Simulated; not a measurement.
# Co2O2HS4Mo2, BLYP: a self-consistent calculation at fixed positions

Program: an electronic-structure code (development build), plane waves with its own PAW datasets. The cell is a stack of two films. It was generated, and needn't be a real material.

## Input

Lengths are in Å, energies in eV and positions fractional. Keys for the starting density, mixing and convergence are left out.

```yaml
crystal:
  lattice:
    - [3.13907, 0.005108, 0.002865]
    - [-1.559191, 6.33863, -0.001955]
    - [0.00741, -0.000668, 8.101782]
  atoms:
    - { symbol: Co, position: [0.689613, 0.053911, 0.056259], spin: 3.0 }
    - { symbol: O, position: [0.298597, 0.266542, 0.054266] }
    - { symbol: O, position: [0.102744, 0.862107, 0.052455] }
    - { symbol: H, position: [0.420326, 0.427035, 0.162075] }
    - { symbol: Co, position: [0.083717, 0.973746, 0.3452], spin: -3.0 }
    - { symbol: S, position: [0.426277, 0.686792, 0.354509] }
    - { symbol: S, position: [0.682177, 0.255605, 0.329182] }
    - { symbol: S, position: [0.072303, 0.006349, 0.652427] }
    - { symbol: S, position: [0.867265, 0.542786, 0.754898] }
    - { symbol: Mo, position: [0.267829, 0.359313, 0.570806], spin: 2.0 }
    - { symbol: Mo, position: [0.657469, 0.19061, 0.843016], spin: -2.0 }
kpoints:
  mp_grid: { grid: [6, 3, 3], shift: [0.0, 0.0, 0.5] }
magnetization:
  spin_polarized: true
scf:
  occupations: { method: methfessel_paxton, width: 0.1853 }
hamiltonian:
  pseudopotentials: { kind: paw }
  xc: blyp
basis:
  ecutwfc: 420
```

## Result

- Free energy: -24985.1661 eV per cell, -2271.3787 eV per atom (its zero depends on the PAW datasets)
- Energy extrapolated to zero smearing: -24985.1659 eV per cell
- Valence electrons: 99
- k-points at the start of the run: 28
- Spin: collinear
- Total spin moment of the cell: about -1.6 μB

Electrons near each atom are the smooth valence density's integral over a sphere (radii in Å: Co 1.39, O 0.95, H 0.66, S 1.32, Mo 1.40). The spheres may overlap, only waves up to 11 Å⁻¹ are summed, and the values aren't ionic charges. The spin moments are the program's own, from other spheres that don't overlap.

| Atom | Electrons | Spin moment, μB |
|---|---|---|
| Co 1 | 17.69 | -0.01 |
| O 2 | 5.65 | 0.00 |
| O 3 | 5.48 | -0.09 |
| H 4 | 0.51 | 0.00 |
| Co 5 | 16.57 | -1.30 |
| S 6 | 5.21 | 0.01 |
| S 7 | 5.48 | -0.01 |
| S 8 | 5.51 | -0.03 |
| S 9 | 5.45 | 0.00 |
| Mo 10 | 12.73 | -0.04 |
| Mo 11 | 13.23 | -0.04 |

Long-wave Fourier components of the smooth valence density, as its integral over the cell times exp(-iG·r), in electrons:

| h k l | d, Å | Re | Im |
|---|---|---|---|
| 0 0 1 | 8.102 | 4.25 | -6.65 |
| 0 1 0 | 6.341 | 27.3 | -23.8 |
| 0 1 -1 | 4.994 | 4.11 | 10.8 |
| 0 1 1 | 4.993 | 24.4 | -21.7 |
| 0 0 2 | 4.051 | 7.45 | 1.96 |
| 0 1 -2 | 3.414 | 8.76 | -11.4 |
| 0 1 2 | 3.413 | 0.69 | 0.30 |
| 0 2 0 | 3.171 | 10.1 | 0.83 |
| 1 0 0 | 3.049 | 3.55 | -0.93 |
| 1 -1 0 | 3.045 | 4.07 | -3.25 |
| 0 2 -1 | 2.953 | -6.73 | -3.80 |
| 0 2 1 | 2.952 | 1.03 | -21.9 |
| 1 0 1 | 2.856 | -14.7 | 12.7 |
| 1 0 -1 | 2.852 | -3.87 | 23.2 |

This state isn't known to be the ground state.
